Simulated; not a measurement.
# CaCuO2, r2SCAN: a self-consistent calculation at fixed positions

Program: an electronic-structure code (development build), plane waves with its own PAW datasets. The cell is a slab in vacuum. It was generated, and needn't be a real material.

## Input

Lengths are in Å, energies in eV and positions fractional. Keys for the starting density, mixing and convergence are left out.

```yaml
crystal:
  lattice:
    - [4.907569, 0.0, 0.0]
    - [-0.049543, 3.834306, 0.0]
    - [0.0, 0.0, 10.371964]
  atoms:
    - { symbol: Ca, position: [0.196641, 0.553856, 0.151651] }
    - { symbol: Cu, position: [0.675622, 0.99838, 0.204422] }
    - { symbol: O, position: [0.385134, 0.964023, 0.050685] }
    - { symbol: O, position: [0.681131, 0.518809, 0.201336] }
kpoints:
  mp_grid: { grid: [4, 5, 1], shift: [0.5, 0.0, 0.0] }
magnetization:
  spin_polarized: true
scf:
  occupations: { method: gaussian, width: 0.086 }
hamiltonian:
  pseudopotentials: { kind: paw }
  xc: r2scan
basis:
  ecutwfc: 500
```

## Result

- Free energy: -9589.1312 eV per cell, -2397.2828 eV per atom (its zero depends on the PAW datasets)
- Energy extrapolated to zero smearing: -9589.1312 eV per cell
- Valence electrons: 41
- k-points at the start of the run: 10
- Spin: collinear
- Total spin moment of the cell: about -1.0 μB

Electrons near each atom are the smooth valence density's integral over a sphere (radii in Å: Ca 1.40, Cu 1.40, O 0.95). The spheres may overlap, only waves up to 11 Å⁻¹ are summed, and the values aren't ionic charges. The spin moments are the program's own, from other spheres that don't overlap.

| Atom | Electrons | Spin moment, μB |
|---|---|---|
| Ca 1 | 8.55 | 0.01 |
| Cu 2 | 18.70 | -0.35 |
| O 3 | 5.50 | -0.49 |
| O 4 | 5.64 | -0.10 |

Long-wave Fourier components of the smooth valence density, as its integral over the cell times exp(-iG·r), in electrons:

| h k l | d, Å | Re | Im |
|---|---|---|---|
| 0 0 1 | 10.372 | 18.1 | -32.7 |
| 0 0 2 | 5.186 | -16.9 | -23.1 |
| 1 0 0 | 4.907 | -11.8 | 9.40 |
| 1 0 1 | 4.436 | 6.83 | 6.89 |
| 1 0 -1 | 4.436 | -17.6 | -10.4 |
| 0 1 0 | 3.834 | 9.40 | 4.14 |
| 0 1 1 | 3.596 | 6.87 | -4.14 |
| 0 1 -1 | 3.596 | 1.24 | 9.18 |
| 1 0 2 | 3.564 | 6.07 | -10.9 |
| 1 0 -2 | 3.564 | 1.51 | -21.2 |
| 0 0 3 | 3.457 | -18.8 | 7.23 |
| 0 1 2 | 3.083 | -0.30 | -3.24 |
| 0 1 -2 | 3.083 | -5.95 | 2.46 |
| 1 -1 0 | 3.041 | -11.5 | 11.4 |

This state isn't known to be the ground state.
